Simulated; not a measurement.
# IBi, a composed functional: a self-consistent calculation at fixed positions

Program: an electronic-structure code (development build), plane waves with its own PAW datasets. The cell is a crystal's, with a point defect. It was generated, and needn't be a real material.

## Input

Lengths are in Å, energies in eV and positions fractional. Keys for the starting density, mixing and convergence are left out.

```yaml
crystal:
  lattice:
    - [4.433826, -0.031903, -0.016364]
    - [-2.244541, 3.815565, 0.001184]
    - [-0.025736, -0.012709, 6.941917]
  atoms:
    - { symbol: I, position: [0.32696, 0.651055, 0.765386] }
    - { symbol: Bi, position: [0.019508, 0.957153, 0.018412] }
kpoints:
  mp_grid: { grid: [5, 5, 3], shift: [0.5, 0.0, 0.0] }
magnetization:
  spin_polarized: false
scf:
  occupations: { method: fermi_dirac }
  lower_state_search: "off"
hamiltonian:
  pseudopotentials: { kind: paw }
  xc: { exchange: { slater: 0.45, pbe: 0.55 }, correlation: pbe }
basis:
  ecutwfc: 420
```

## Result

- Free energy: -19626.0683 eV per cell, -9813.0342 eV per atom (its zero depends on the PAW datasets)
- Energy extrapolated to zero smearing: -19626.0535 eV per cell
- Valence electrons: 32
- k-points at the start of the run: 38
- Spin: not polarised

Electrons near each atom are the smooth valence density's integral over a sphere (radii in Å: I 1.40, Bi 1.40). The spheres may overlap, only waves up to 11 Å⁻¹ are summed, and the values aren't ionic charges.

| Atom | Electrons |
|---|---|
| I 1 | 15.03 |
| Bi 2 | 12.63 |

Long-wave Fourier components of the smooth valence density, as the integral over the cell of the density times exp(-iG·r), in electrons:

| h k l | d, Å | Re | Im |
|---|---|---|---|
| 0 0 1 | 6.942 | 14.3 | 13.6 |
| 1 -1 0 | 3.854 | 3.57 | 7.01 |
| 1 0 0 | 3.805 | 3.99 | -11.8 |
| 0 1 0 | 3.799 | 2.30 | 12.3 |
| 0 0 2 | 3.471 | -2.29 | 0.16 |
| 1 -1 -1 | 3.376 | 17.9 | 3.47 |
| 1 -1 1 | 3.363 | -2.67 | -8.22 |
| 1 0 -1 | 3.349 | -1.52 | 4.04 |
| 0 1 -1 | 3.338 | 16.3 | 10.4 |
| 0 1 1 | 3.328 | -0.97 | -4.12 |
| 1 0 1 | 3.325 | 17.5 | -7.97 |
| 1 -1 -2 | 2.585 | 11.9 | -7.98 |
| 1 0 -2 | 2.575 | 8.97 | 9.07 |
| 1 -1 2 | 2.573 | 7.61 | -12.2 |

This state isn't known to be the ground state.
